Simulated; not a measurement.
# VF3K, a composed functional: a self-consistent calculation at fixed positions

Program: an electronic-structure code (development build), plane waves with its own PAW datasets. The cell is strained, with displaced atoms. It was generated, and needn't be a real material.

## Input

Lengths are in Å, energies in eV and positions fractional. Keys for the starting density, mixing and convergence are left out.

```yaml
crystal:
  lattice:
    - [4.195621, -0.007048, 0.004171]
    - [-0.007048, 4.196581, 0.019463]
    - [0.004171, 0.019463, 4.183933]
  atoms:
    - { symbol: V, position: [0.483889, 0.481436, 0.492966], spin: 2.0 }
    - { symbol: F, position: [0.535245, 0.491497, 0.987744] }
    - { symbol: F, position: [0.020051, 0.48117, 0.511236] }
    - { symbol: F, position: [0.497614, 0.002857, 0.489969] }
    - { symbol: K, position: [0.982265, 0.015299, 0.007099] }
kpoints:
  mp_grid: { grid: [3, 3, 3], shift: [0, 0, 0] }
magnetization:
  spin_polarized: true
scf:
  occupations: { method: fermi_dirac }
hamiltonian:
  pseudopotentials: { kind: paw }
  xc: { preset: r2scan0, exx: 0.087 }
basis:
  ecutwfc: 500
```

## Result

The hybrid ran on the mesh above. Its free energy and density were then corrected to a 4×4×4 mesh, by adding the change that an r2SCAN run showed between the two meshes.

- Free energy: -6894.6144 eV per cell, -1378.9229 eV per atom (its zero depends on the PAW datasets)
- Valence electrons: 43
- k-points at the start of the run: 14
- Spin: collinear
- Total spin moment of the cell: about 3.0 μB

Electrons near each atom are the smooth valence density's integral over a sphere (radii in Å: V 1.40, F 0.96, K 1.40). The spheres may overlap, only waves up to 11 Å⁻¹ are summed, and the values aren't ionic charges. The spin moments are the program's own, from other spheres that don't overlap.

| Atom | Electrons | Spin moment, μB |
|---|---|---|
| V 1 | 12.28 | 2.16 |
| F 2 | 6.76 | 0.03 |
| F 3 | 6.78 | 0.03 |
| F 4 | 6.77 | 0.03 |
| K 5 | 7.82 | 0.00 |

Long-wave Fourier components of the smooth valence density, as its integral over the cell times exp(-iG·r), in electrons:

| h k l | d, Å | Re | Im |
|---|---|---|---|
| 0 1 0 | 4.196 | -9.81 | -2.98 |
| 1 0 0 | 4.196 | -9.79 | 0.20 |
| 0 0 1 | 4.184 | -9.89 | -0.19 |
| 0 1 1 | 2.977 | 7.71 | -0.07 |
| 1 -1 0 | 2.972 | 7.66 | 0.56 |
| 1 0 1 | 2.966 | 7.84 | 3.87 |
| 1 1 0 | 2.962 | 7.51 | 1.03 |
| 1 0 -1 | 2.960 | 7.95 | 2.93 |
| 0 1 -1 | 2.949 | 7.65 | 1.96 |
| 1 -1 -1 | 2.429 | 10.8 | -1.23 |
| 1 1 1 | 2.427 | 11.5 | -2.53 |
| 1 -1 1 | 2.417 | 10.9 | -1.55 |
| 1 1 -1 | 2.408 | 11.2 | -2.19 |
| 0 2 0 | 2.098 | 21.7 | 2.10 |

This state isn't known to be the ground state. A hybrid can settle in a wrong state on a partly filled d or f shell, so these values are doubtful.
